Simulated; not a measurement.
# Sb2Pd3, LDA with spin-orbit coupling: a self-consistent calculation at fixed positions

Program: an electronic-structure code (development build), plane waves with its own PAW datasets. The cell is a known structure type with other elements put in, at an estimated volume. It was generated, and needn't be a real material.

## Input

Lengths are in Å, energies in eV and positions fractional. Keys for the starting density, mixing and convergence are left out.

```yaml
crystal:
  lattice:
    - [1.81686415, 3.14689948, 0.0]
    - [-1.81686415, 3.14689948, 0.0]
    - [0.0, -2.09793298, 8.65198251]
  atoms:
    - { symbol: Sb, position: [0.3988, 0.3988, 0.1964] }
    - { symbol: Sb, position: [0.6012, 0.6012, 0.8036] }
    - { symbol: Pd, position: [0.7872, 0.7872, 0.3616], spin: 1, spin_axis: [0.0, -0.23565, 0.97184] }
    - { symbol: Pd, position: [0.2128, 0.2128, 0.6384], spin: 1, spin_axis: [0.0, -0.23565, 0.97184] }
    - { symbol: Pd, position: [0.0, 0.0, 0.0], spin: 1, spin_axis: [0.0, -0.23565, 0.97184] }
kpoints:
  mp_grid: { grid: [6, 6, 2], shift: [0.0, 0.0, 0.5] }
magnetization:
  noncollinear: true
  spin_orbit: true
scf:
  occupations: { method: fermi_dirac }
hamiltonian:
  pseudopotentials: { kind: paw_fr }
  xc: lda
basis:
  ecutwfc: 420
```

## Result

- Free energy: -33216.2586 eV per cell, -6643.2517 eV per atom (its zero depends on the PAW datasets)
- Energy extrapolated to zero smearing: -33216.2276 eV per cell
- Valence electrons: 84
- k-points at the start of the run: 21
- Spin: spinor wavefunctions, with every site's spin moment under 0.01 μB

Electrons near each atom are the smooth valence density's integral over a sphere (radii in Å: Sb 1.40, Pd 1.40). The spheres may overlap, only waves up to 11 Å⁻¹ are summed, and the values aren't ionic charges.

| Atom | Electrons |
|---|---|
| Sb 1 | 13.35 |
| Sb 2 | 13.35 |
| Pd 3 | 17.36 |
| Pd 4 | 17.36 |
| Pd 5 | 17.47 |

Long-wave Fourier components of the smooth valence density, as its integral over the cell times exp(-iG·r), in electrons:

| h k l | d, Å | Re | Im |
|---|---|---|---|
| 0 0 1 | 8.652 | 4.22 | 0.00 |
| 0 0 2 | 4.326 | -8.06 | 0.00 |
| 1 0 0 | 3.124 | 2.82 | 0.00 |
| 0 1 0 | 3.124 | 2.82 | 0.00 |
| 1 1 -1 | 3.124 | 2.82 | 0.00 |
| 1 0 -1 | 3.058 | -4.00 | 0.00 |
| 0 1 -1 | 3.058 | -4.00 | 0.00 |
| 1 1 0 | 3.058 | -4.00 | 0.00 |
| 0 0 3 | 2.884 | 16.3 | 0.00 |
| 1 0 1 | 2.832 | 10.4 | 0.00 |
| 0 1 1 | 2.832 | 10.4 | 0.00 |
| 1 1 -2 | 2.832 | 10.4 | 0.00 |
| 1 0 -2 | 2.691 | 46.0 | 0.00 |
| 0 1 -2 | 2.691 | 46.0 | 0.00 |

This state isn't known to be the ground state.
